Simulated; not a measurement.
# Cs2F5ClYRb, PBE: a self-consistent calculation at fixed positions

Program: an electronic-structure code (development build), plane waves with its own PAW datasets. The cell is a crystal's, with a point defect. It was generated, and needn't be a real material.

## Input

Lengths are in Å, energies in eV and positions fractional. Keys for the starting density, mixing and convergence are left out.

```yaml
crystal:
  lattice:
    - [-0.034299, 4.892802, 4.90063]
    - [4.877231, -0.037875, 4.904205]
    - [4.856595, 4.875742, -0.017239]
  atoms:
    - { symbol: Cs, position: [0.23815, 0.257617, 0.262941] }
    - { symbol: Cs, position: [0.752112, 0.758323, 0.712613] }
    - { symbol: F, position: [0.77975, 0.222209, 0.196426] }
    - { symbol: F, position: [0.230445, 0.761914, 0.221656] }
    - { symbol: Cl, position: [0.214142, 0.782637, 0.779767] }
    - { symbol: F, position: [0.780001, 0.197849, 0.79097] }
    - { symbol: F, position: [0.199327, 0.23333, 0.786209] }
    - { symbol: F, position: [0.761915, 0.7823, 0.235105] }
    - { symbol: "Y", position: [0.968373, 0.018232, 0.007105] }
    - { symbol: Rb, position: [0.52366, 0.501099, 0.488924] }
kpoints:
  mp_grid: { grid: [3, 3, 3], shift: [0.0, 0.5, 0.0] }
magnetization:
  spin_polarized: false
scf:
  occupations: { method: fermi_dirac }
  lower_state_search: "off"
hamiltonian:
  pseudopotentials: { kind: paw }
  xc: pbe
basis:
  ecutwfc: 420
```

## Result

- Free energy: -23594.1698 eV per cell, -2359.4170 eV per atom (its zero depends on the PAW datasets)
- Energy extrapolated to zero smearing: -23594.1698 eV per cell
- Valence electrons: 80
- k-points at the start of the run: 14
- Spin: not polarised

Electrons near each atom are the smooth valence density's integral over a sphere (radii in Å: Cs 1.40, F 0.96, Cl 1.28, Y 1.40, Rb 1.40). The spheres may overlap, only waves up to 11 Å⁻¹ are summed, and the values aren't ionic charges.

| Atom | Electrons |
|---|---|
| Cs 1 | 6.68 |
| Cs 2 | 6.68 |
| F 3 | 6.78 |
| F 4 | 6.68 |
| Cl 5 | 6.44 |
| F 6 | 6.75 |
| F 7 | 6.69 |
| F 8 | 6.71 |
| Y 9 | 9.61 |
| Rb 10 | 7.52 |

Long-wave Fourier components of the smooth valence density, as its integral over the cell times exp(-iG·r), in electrons:

| h k l | d, Å | Re | Im |
|---|---|---|---|
| 0 1 0 | 5.681 | 8.52 | -1.39 |
| 1 0 0 | 5.676 | 9.18 | 3.63 |
| 0 0 1 | 5.649 | 7.85 | -1.79 |
| 1 1 1 | 5.623 | 10.8 | 0.56 |
| 1 1 0 | 4.911 | 15.7 | 0.24 |
| 1 0 1 | 4.903 | 15.9 | 2.27 |
| 0 1 1 | 4.884 | 18.3 | -2.56 |
| 1 -1 0 | 3.480 | 9.76 | 5.88 |
| 0 1 -1 | 3.477 | 6.76 | -4.82 |
| 1 0 -1 | 3.468 | 10.2 | -0.75 |
| 2 1 1 | 3.462 | 6.38 | 0.39 |
| 1 2 1 | 3.458 | 10.0 | 0.54 |
| 1 1 2 | 3.441 | 10.5 | -2.17 |
| 1 -1 1 | 2.968 | -3.34 | 5.06 |

This state isn't known to be the ground state.
